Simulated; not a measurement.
# C4H4, a composed functional: a self-consistent calculation at fixed positions

Program: an electronic-structure code (development build), plane waves with its own PAW datasets. The cell matches entry 2100843 of the Crystallography Open Database, at 1.014 times its volume per atom.

## Input

Lengths are in Å, energies in eV and positions fractional. Keys for the starting density, mixing and convergence are left out.

```yaml
crystal:
  lattice:
    - [-6.227501, 0.0, 0.0]
    - [0.0, -3.025834, 2.802275]
    - [0.0, 3.025834, 2.802275]
  atoms:
    - { symbol: C, position: [0.9379, 0.9244, 0.0756] }
    - { symbol: C, position: [0.0621, 0.0756, 0.9244] }
    - { symbol: C, position: [0.4379, 0.5756, 0.4244] }
    - { symbol: C, position: [0.5621, 0.4244, 0.5756] }
    - { symbol: H, position: [0.8291, 0.7865, 0.2135] }
    - { symbol: H, position: [0.1709, 0.2135, 0.7865] }
    - { symbol: H, position: [0.3291, 0.7135, 0.2865] }
    - { symbol: H, position: [0.6709, 0.2865, 0.7135] }
kpoints:
  mp_grid: { grid: [3, 5, 5], shift: [0.5, 0.5, 0.5] }
magnetization:
  spin_polarized: false
scf:
  occupations: { method: fermi_dirac }
  lower_state_search: "off"
hamiltonian:
  pseudopotentials: { kind: paw }
  xc: { exchange: rpw86, correlation: pbe }
basis:
  ecutwfc: 420
```

## Result

- Free energy: -1078.7571 eV per cell, -134.8446 eV per atom (its zero depends on the PAW datasets)
- Energy extrapolated to zero smearing: -1078.7571 eV per cell
- Valence electrons: 20
- k-points at the start of the run: 18
- Spin: not polarised

Electrons near each atom are the smooth valence density's integral over a sphere (radii in Å: C 1.06, H 0.66). The spheres may overlap, only waves up to 11 Å⁻¹ are summed, and the values aren't ionic charges.

| Atom | Electrons |
|---|---|
| C 1 | 4.52 |
| C 2 | 4.52 |
| C 3 | 4.52 |
| C 4 | 4.52 |
| H 5 | 0.84 |
| H 6 | 0.84 |
| H 7 | 0.84 |
| H 8 | 0.84 |

Long-wave Fourier components of the smooth valence density, as the integral over the cell of the density times exp(-iG·r), in electrons:

| h k l | d, Å | Re | Im |
|---|---|---|---|
| 1 0 1 | 3.431 | 9.10 | 0.00 |
| 1 0 -1 | 3.431 | 9.10 | 0.00 |
| 1 1 0 | 3.431 | 9.10 | 0.00 |
| 1 -1 0 | 3.431 | 9.10 | 0.00 |
| 2 0 0 | 3.114 | 5.78 | 0.00 |
| 0 1 -1 | 3.026 | 3.57 | 0.00 |
| 0 1 1 | 2.802 | 10.8 | 0.00 |
| 1 1 -1 | 2.722 | -3.39 | 0.00 |
| 1 -1 1 | 2.722 | 3.39 | 0.00 |
| 2 0 1 | 2.482 | 3.98 | 0.00 |
| 2 0 -1 | 2.482 | -3.98 | 0.00 |
| 2 1 0 | 2.482 | -3.98 | 0.00 |
| 2 -1 0 | 2.482 | 3.98 | 0.00 |
| 2 1 -1 | 2.170 | 3.52 | 0.00 |

This state isn't known to be the ground state.
